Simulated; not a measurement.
# Rh8B4, PBEsol: a self-consistent calculation at fixed positions

Program: an electronic-structure code (development build), plane waves with its own PAW datasets. The cell is disordered. It was generated, and needn't be a real material.

## Input

Lengths are in Å, energies in eV and positions fractional. Keys for the starting density, mixing and convergence are left out.

```yaml
crystal:
  lattice:
    - [4.93918, 0.372706, 0.777861]
    - [0.141235, 5.755008, 0.631854]
    - [-0.712766, -1.22395, 5.521021]
  atoms:
    - { symbol: Rh, position: [0.792845, 0.341094, 0.470506] }
    - { symbol: Rh, position: [0.996831, 0.304968, 0.045217] }
    - { symbol: Rh, position: [0.243211, 0.666571, 0.18366] }
    - { symbol: Rh, position: [0.943771, 0.982086, 0.698848] }
    - { symbol: Rh, position: [0.445606, 0.85541, 0.565102] }
    - { symbol: Rh, position: [0.620887, 0.572159, 0.866085] }
    - { symbol: Rh, position: [0.593357, 0.965327, 0.136541] }
    - { symbol: Rh, position: [0.291881, 0.298052, 0.665894] }
    - { symbol: B, position: [0.00488, 0.013811, 0.27572] }
    - { symbol: B, position: [0.844755, 0.747968, 0.376531] }
    - { symbol: B, position: [0.357497, 0.30424, 0.277469] }
    - { symbol: B, position: [0.054085, 0.630659, 0.827182] }
kpoints:
  mp_grid: { grid: [4, 3, 3], shift: [0.0, 0.5, 0.5] }
magnetization:
  spin_polarized: false
scf:
  occupations: { method: fermi_dirac }
  lower_state_search: "off"
hamiltonian:
  pseudopotentials: { kind: paw }
  xc: pbesol
basis:
  ecutwfc: 420
```

## Result

- Free energy: -51315.7466 eV per cell, -4276.3122 eV per atom (its zero depends on the PAW datasets)
- Energy extrapolated to zero smearing: -51315.5347 eV per cell
- Valence electrons: 148
- k-points at the start of the run: 19
- Spin: not polarised

Electrons near each atom are the smooth valence density's integral over a sphere (radii in Å: Rh 1.40, B 1.15). The spheres may overlap, only waves up to 11 Å⁻¹ are summed, and the values aren't ionic charges.

| Atom | Electrons |
|---|---|
| Rh 1 | 16.27 |
| Rh 2 | 16.43 |
| Rh 3 | 16.52 |
| Rh 4 | 16.33 |
| Rh 5 | 16.25 |
| Rh 6 | 16.36 |
| Rh 7 | 16.28 |
| Rh 8 | 16.34 |
| B 9 | 2.74 |
| B 10 | 2.69 |
| B 11 | 2.59 |
| B 12 | 2.61 |

Long-wave Fourier components of the smooth valence density, as its integral over the cell times exp(-iG·r), in electrons:

| h k l | d, Å | Re | Im |
|---|---|---|---|
| 0 1 0 | 5.716 | 0.03 | -3.00 |
| 0 0 1 | 5.663 | -1.91 | 7.88 |
| 1 0 0 | 4.979 | -3.14 | 3.17 |
| 0 1 -1 | 4.271 | -16.2 | 5.45 |
| 1 1 0 | 3.993 | 2.94 | -17.7 |
| 0 1 1 | 3.814 | -3.31 | 5.02 |
| 1 0 1 | 3.785 | 2.68 | 1.34 |
| 1 0 -1 | 3.695 | 6.94 | 0.79 |
| 1 -1 0 | 3.555 | -6.73 | 26.0 |
| 1 1 -1 | 3.358 | -12.8 | -0.33 |
| 1 1 1 | 3.175 | 0.75 | 2.48 |
| 1 -1 1 | 3.137 | 12.4 | 49.1 |
| 1 -1 -1 | 2.899 | -6.98 | -24.0 |
| 0 2 0 | 2.858 | -3.65 | 20.6 |

This state isn't known to be the ground state.
